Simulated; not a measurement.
# TbS2Rb, PBEsol: a self-consistent calculation at fixed positions

Program: an electronic-structure code (development build), plane waves with its own PAW datasets. The cell is disordered. It was generated, and needn't be a real material.

## Input

Lengths are in Å, energies in eV and positions fractional. Keys for the starting density, mixing and convergence are left out.

```yaml
crystal:
  lattice:
    - [4.78777, -0.394823, 0.223628]
    - [1.343387, 4.677959, -0.216785]
    - [0.328911, -0.84502, 4.903207]
  atoms:
    - { symbol: Tb, position: [0.557708, 0.687837, 0.248722] }
    - { symbol: S, position: [0.390657, 0.243131, 0.916009] }
    - { symbol: S, position: [0.279854, 0.279804, 0.481293] }
    - { symbol: Rb, position: [0.981981, 0.890304, 0.763059] }
kpoints:
  mp_grid: { grid: [4, 4, 4], shift: [0.5, 0.0, 0.0] }
magnetization:
  spin_polarized: false
scf:
  occupations: { method: fermi_dirac, width: 0.0332 }
  lower_state_search: "off"
hamiltonian:
  pseudopotentials: { kind: paw }
  xc: pbesol
basis:
  ecutwfc: 420
```

## Result

- Free energy: -14820.8774 eV per cell, -3705.2194 eV per atom (its zero depends on the PAW datasets)
- Energy extrapolated to zero smearing: -14820.7516 eV per cell
- Valence electrons: 40
- k-points at the start of the run: 32
- Spin: not polarised

Electrons near each atom are the smooth valence density's integral over a sphere (radii in Å: Tb 1.40, S 1.32, Rb 1.40). The spheres may overlap, only waves up to 11 Å⁻¹ are summed, and the values aren't ionic charges.

| Atom | Electrons |
|---|---|
| Tb 1 | 16.88 |
| S 2 | 5.30 |
| S 3 | 5.29 |
| Rb 4 | 7.56 |

Long-wave Fourier components of the smooth valence density, as its integral over the cell times exp(-iG·r), in electrons:

| h k l | d, Å | Re | Im |
|---|---|---|---|
| 0 0 1 | 4.828 | 0.08 | -7.14 |
| 0 1 0 | 4.664 | -1.48 | 9.10 |
| 1 0 0 | 4.651 | -12.0 | -1.09 |
| 0 1 -1 | 3.794 | -9.48 | -8.65 |
| 1 1 0 | 3.736 | -1.55 | -5.67 |
| 1 0 1 | 3.672 | 3.37 | 18.0 |
| 1 0 -1 | 3.100 | -5.39 | -13.3 |
| 0 1 1 | 3.039 | 10.1 | 8.46 |
| 1 1 -1 | 3.014 | 16.8 | -1.08 |
| 1 -1 0 | 2.978 | 15.4 | 4.26 |
| 1 1 1 | 2.899 | -14.0 | 2.75 |
| 1 -1 1 | 2.871 | 10.6 | -5.87 |
| 0 0 2 | 2.414 | -10.2 | 2.25 |
| 0 1 -2 | 2.365 | -0.37 | -13.5 |

This state isn't known to be the ground state.
